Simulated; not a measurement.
# Fe2Se2, PBE +U: a self-consistent calculation at fixed positions

Program: an electronic-structure code (development build), plane waves with its own PAW datasets. The cell is a known structure type with other elements put in, then strained and with its atoms displaced. It was generated, and needn't be a real material.

## Input

Lengths are in Å, energies in eV and positions fractional. Keys for the starting density, mixing and convergence are left out.

```yaml
crystal:
  lattice:
    - [3.589629, -0.004177, 0.006882]
    - [-1.798432, 3.108149, -0.004413]
    - [0.011513, -0.001877, 6.015677]
  atoms:
    - { symbol: Fe, position: [0.010672, 0.065028, 0.011735], spin: 4.0 }
    - { symbol: Fe, position: [0.971882, 0.940995, 0.51136], spin: 4.0 }
    - { symbol: Se, position: [0.28222, 0.566891, 0.200252] }
    - { symbol: Se, position: [0.691711, 0.335063, 0.713312] }
kpoints:
  mp_grid: { grid: [6, 6, 3], shift: [0.0, 0.0, 0.0] }
magnetization:
  spin_polarized: true
scf:
  occupations: { method: fermi_dirac }
hamiltonian:
  pseudopotentials: { kind: paw }
  xc: pbe
  hubbard:
    sites: [{ species: Fe, l: d, u_eff: 1.2 }]
    projectors: all-electron-ortho-atomic
basis:
  ecutwfc: 420
```

## Result

- Free energy: -19896.1212 eV per cell, -4974.0303 eV per atom (its zero depends on the PAW datasets)
- Energy extrapolated to zero smearing: -19896.0771 eV per cell
- Valence electrons: 64
- k-points at the start of the run: 56
- Spin: collinear
- Total spin moment of the cell: about 0.1 μB

Electrons near each atom are the smooth valence density's integral over a sphere (radii in Å: Fe 1.40, Se 1.40). The spheres may overlap, only waves up to 11 Å⁻¹ are summed, and the values aren't ionic charges. The spin moments are the program's own, from other spheres that don't overlap.

| Atom | Electrons | Spin moment, μB |
|---|---|---|
| Fe 1 | 16.07 | -2.39 |
| Fe 2 | 15.52 | 2.78 |
| Se 3 | 15.69 | -0.02 |
| Se 4 | 15.31 | 0.00 |

Long-wave Fourier components of the smooth valence density, as the integral over the cell of the density times exp(-iG·r), in electrons:

| h k l | d, Å | Re | Im |
|---|---|---|---|
| 0 0 1 | 6.016 | 1.14 | 0.28 |
| 1 -1 0 | 3.111 | 13.0 | 3.84 |
| 0 1 0 | 3.106 | 5.61 | -5.52 |
| 1 0 0 | 3.105 | 16.8 | 0.73 |
| 0 0 2 | 3.008 | 4.00 | -14.7 |
| 1 -1 1 | 2.768 | 18.2 | 6.61 |
| 1 0 1 | 2.763 | -18.8 | -9.66 |
| 0 1 -1 | 2.761 | -13.8 | -8.81 |
| 1 -1 -1 | 2.759 | -17.4 | 14.8 |
| 0 1 1 | 2.759 | 10.1 | -1.19 |
| 1 0 -1 | 2.756 | 19.5 | -6.29 |
| 1 -1 2 | 2.166 | 25.6 | 1.32 |
| 1 0 2 | 2.164 | 20.7 | 0.24 |
| 0 1 -2 | 2.161 | 27.8 | -0.63 |

This state isn't known to be the ground state.
